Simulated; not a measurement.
# Cd2W2O8, r2SCAN: a self-consistent calculation at fixed positions

Program: an electronic-structure code (development build), plane waves with its own PAW datasets. The cell matches entry 9013913 of the Crystallography Open Database, at 0.998 times its volume per atom.

## Input

Lengths are in Å, energies in eV and positions fractional. Keys for the starting density, mixing and convergence are left out.

```yaml
crystal:
  lattice:
    - [5.02774678, 0.0, 0.0]
    - [0.0, 5.85351246, 0.0]
    - [-0.13265417, 0.0, 5.0658821]
  atoms:
    - { symbol: Cd, position: [0.5, 0.6979, 0.25] }
    - { symbol: Cd, position: [0.5, 0.3021, 0.75] }
    - { symbol: W, position: [0.0, 0.1784, 0.25] }
    - { symbol: W, position: [0.0, 0.8216, 0.75] }
    - { symbol: O, position: [0.203, 0.096, 0.952] }
    - { symbol: O, position: [0.797, 0.096, 0.548] }
    - { symbol: O, position: [0.797, 0.904, 0.048] }
    - { symbol: O, position: [0.203, 0.904, 0.452] }
    - { symbol: O, position: [0.241, 0.371, 0.382] }
    - { symbol: O, position: [0.759, 0.371, 0.118] }
    - { symbol: O, position: [0.759, 0.629, 0.618] }
    - { symbol: O, position: [0.241, 0.629, 0.882] }
kpoints:
  mp_grid: { grid: [4, 3, 4], shift: [0.0, 0.5, 0.0] }
magnetization:
  spin_polarized: false
scf:
  occupations: { method: methfessel_paxton, width: 0.0237 }
  lower_state_search: "off"
hamiltonian:
  pseudopotentials: { kind: paw }
  xc: r2scan
basis:
  ecutwfc: 500
```

## Result

- Free energy: -41883.7244 eV per cell, -3490.3104 eV per atom (its zero depends on the PAW datasets)
- Energy extrapolated to zero smearing: -41883.7244 eV per cell
- Valence electrons: 116
- k-points at the start of the run: 20
- Spin: not polarised

Electrons near each atom are the smooth valence density's integral over a sphere (radii in Å: Cd 1.40, W 1.40, O 0.95). The spheres may overlap, only waves up to 11 Å⁻¹ are summed, and the values aren't ionic charges.

| Atom | Electrons |
|---|---|
| Cd 1 | 18.65 |
| Cd 2 | 18.65 |
| W 3 | 13.68 |
| W 4 | 13.68 |
| O 5 | 5.82 |
| O 6 | 5.82 |
| O 7 | 5.82 |
| O 8 | 5.82 |
| O 9 | 5.81 |
| O 10 | 5.81 |
| O 11 | 5.81 |
| O 12 | 5.81 |

Long-wave Fourier components of the smooth valence density, as its integral over the cell times exp(-iG·r), in electrons:

| h k l | d, Å | Re | Im |
|---|---|---|---|
| 0 1 0 | 5.854 | 1.49 | 0.00 |
| 1 0 0 | 5.026 | -5.22 | 0.00 |
| 0 1 1 | 3.831 | 6.56 | 0.00 |
| 0 1 -1 | 3.831 | -6.56 | 0.00 |
| 1 1 0 | 3.813 | 21.5 | 0.00 |
| 1 -1 0 | 3.813 | 21.5 | 0.00 |
| 1 1 -1 | 3.076 | 38.8 | 0.00 |
| 1 -1 -1 | 3.076 | -38.8 | 0.00 |
| 1 1 1 | 3.018 | -37.7 | 0.00 |
| 1 -1 1 | 3.018 | 37.7 | 0.00 |
| 0 2 0 | 2.927 | -24.3 | 0.00 |
| 0 2 1 | 2.534 | -8.49 | 0.00 |
| 0 2 -1 | 2.534 | 8.49 | 0.00 |
| 0 0 2 | 2.533 | -20.9 | 0.00 |

This state isn't known to be the ground state.
